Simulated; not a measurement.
# ReN2F6, r2SCAN: a self-consistent calculation at fixed positions

Program: an electronic-structure code (development build), plane waves with its own PAW datasets. The cell is strained, with displaced atoms. It was generated, and needn't be a real material.

## Input

Lengths are in Å, energies in eV and positions fractional. Keys for the starting density, mixing and convergence are left out.

```yaml
crystal:
  lattice:
    - [2.948537, 5.325749, -0.079813]
    - [-2.883922, 5.288443, -0.03422]
    - [-0.035474, -0.051225, 5.007523]
  atoms:
    - { symbol: Re, position: [0.020817, 0.937257, 0.013821] }
    - { symbol: "N", position: [0.6419, 0.687228, 0.718486] }
    - { symbol: "N", position: [0.317292, 0.370287, 0.300681] }
    - { symbol: F, position: [0.373563, 0.760538, 0.211338] }
    - { symbol: F, position: [0.872163, 0.273775, 0.212618] }
    - { symbol: F, position: [0.8176, 0.875597, 0.21422] }
    - { symbol: F, position: [0.205387, 0.0869, 0.73334] }
    - { symbol: F, position: [0.123413, 0.728464, 0.77358] }
    - { symbol: F, position: [0.704062, 0.153582, 0.805527] }
kpoints:
  mp_grid: { grid: [4, 4, 4], shift: [0.5, 0.0, 0.5] }
magnetization:
  spin_polarized: false
scf:
  occupations: { method: methfessel_paxton, width: 0.147 }
  lower_state_search: "off"
hamiltonian:
  pseudopotentials: { kind: paw }
  xc: r2scan
basis:
  ecutwfc: 500
```

## Result

- Free energy: -16487.5121 eV per cell, -1831.9458 eV per atom (its zero depends on the PAW datasets)
- Energy extrapolated to zero smearing: -16487.5048 eV per cell
- Valence electrons: 67
- k-points at the start of the run: 32
- Spin: not polarised

Electrons near each atom are the smooth valence density's integral over a sphere (radii in Å: Re 1.40, N 1.02, F 0.96). The spheres may overlap, only waves up to 11 Å⁻¹ are summed, and the values aren't ionic charges.

| Atom | Electrons |
|---|---|
| Re 1 | 14.89 |
| N 2 | 3.95 |
| N 3 | 3.98 |
| F 4 | 6.61 |
| F 5 | 6.65 |
| F 6 | 6.73 |
| F 7 | 6.57 |
| F 8 | 6.94 |
| F 9 | 6.67 |

Long-wave Fourier components of the smooth valence density, as its integral over the cell times exp(-iG·r), in electrons:

| h k l | d, Å | Re | Im |
|---|---|---|---|
| 1 1 0 | 5.306 | 19.6 | 3.13 |
| 1 0 0 | 5.137 | 13.9 | -0.63 |
| 0 1 0 | 5.085 | 18.3 | 7.29 |
| 0 0 1 | 5.006 | 16.0 | -0.87 |
| 1 1 -1 | 3.680 | 13.3 | 5.04 |
| 1 0 -1 | 3.627 | 6.71 | 2.18 |
| 1 1 1 | 3.604 | 12.6 | 2.86 |
| 0 1 1 | 3.572 | 11.5 | 8.27 |
| 0 1 -1 | 3.562 | 10.0 | 0.01 |
| 1 0 1 | 3.545 | 13.9 | 2.57 |
| 2 1 0 | 3.041 | 3.41 | 4.39 |
| 1 2 0 | 3.008 | 3.66 | 4.83 |
| 1 -1 0 | 2.916 | 3.72 | 1.32 |
| 2 2 0 | 2.653 | -10.0 | 2.72 |

This state isn't known to be the ground state.
